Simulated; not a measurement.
# NiRuAu2As2, a composed functional: a self-consistent calculation at fixed positions

Program: an electronic-structure code (development build), plane waves with its own PAW datasets. The cell is a crystal's, with a point defect. It was generated, and needn't be a real material.

## Input

Lengths are in Å, energies in eV and positions fractional. Keys for the starting density, mixing and convergence are left out.

```yaml
crystal:
  lattice:
    - [3.729094, 0.014221, -0.013099]
    - [0.014221, 3.61218, -0.069272]
    - [-0.022637, -0.119715, 6.211944]
  atoms:
    - { symbol: Ni, position: [0.009355, 0.99056, 0.013688] }
    - { symbol: Ru, position: [0.502056, 0.491139, 0.985659] }
    - { symbol: Au, position: [0.020033, 0.495871, 0.748163] }
    - { symbol: Au, position: [0.499166, 0.961882, 0.237716] }
    - { symbol: As, position: [0.010502, 0.467596, 0.345182] }
    - { symbol: As, position: [0.510881, 0.016366, 0.627825] }
kpoints:
  mp_grid: { grid: [5, 5, 3], shift: [0.0, 0.0, 0.5] }
magnetization:
  spin_polarized: false
scf:
  occupations: { method: fermi_dirac }
  lower_state_search: "off"
hamiltonian:
  pseudopotentials: { kind: paw }
  xc: { exchange: b88, correlation: none }
basis:
  ecutwfc: 420
```

## Result

- Free energy: -47395.2546 eV per cell, -7899.2091 eV per atom (its zero depends on the PAW datasets)
- Energy extrapolated to zero smearing: -47395.1762 eV per cell
- Valence electrons: 102
- k-points at the start of the run: 38
- Spin: not polarised

Electrons near each atom are the smooth valence density's integral over a sphere (radii in Å: Ni 1.38, Ru 1.40, Au 1.40, As 1.40). The spheres may overlap, only waves up to 11 Å⁻¹ are summed, and the values aren't ionic charges.

| Atom | Electrons |
|---|---|
| Ni 1 | 18.43 |
| Ru 2 | 15.95 |
| Au 3 | 18.55 |
| Au 4 | 18.66 |
| As 5 | 14.25 |
| As 6 | 14.29 |

Long-wave Fourier components of the smooth valence density, as its integral over the cell times exp(-iG·r), in electrons:

| h k l | d, Å | Re | Im |
|---|---|---|---|
| 0 0 1 | 6.208 | 15.0 | -1.54 |
| 1 0 0 | 3.729 | 3.37 | -2.49 |
| 0 1 0 | 3.610 | 3.35 | -0.30 |
| 1 0 -1 | 3.207 | 3.73 | -7.07 |
| 1 0 1 | 3.187 | 4.37 | 5.44 |
| 0 1 -1 | 3.174 | 1.05 | 12.8 |
| 0 0 2 | 3.104 | -4.53 | -3.42 |
| 0 1 1 | 3.070 | 5.78 | -7.62 |
| 1 1 0 | 2.604 | -16.8 | -0.79 |
| 1 -1 0 | 2.584 | -16.6 | 3.91 |
| 1 1 -1 | 2.429 | 35.1 | -0.53 |
| 1 -1 1 | 2.405 | 32.2 | -2.72 |
| 0 1 -2 | 2.400 | 6.22 | 19.8 |
| 1 0 -2 | 2.394 | 0.61 | -13.3 |

This state isn't known to be the ground state.
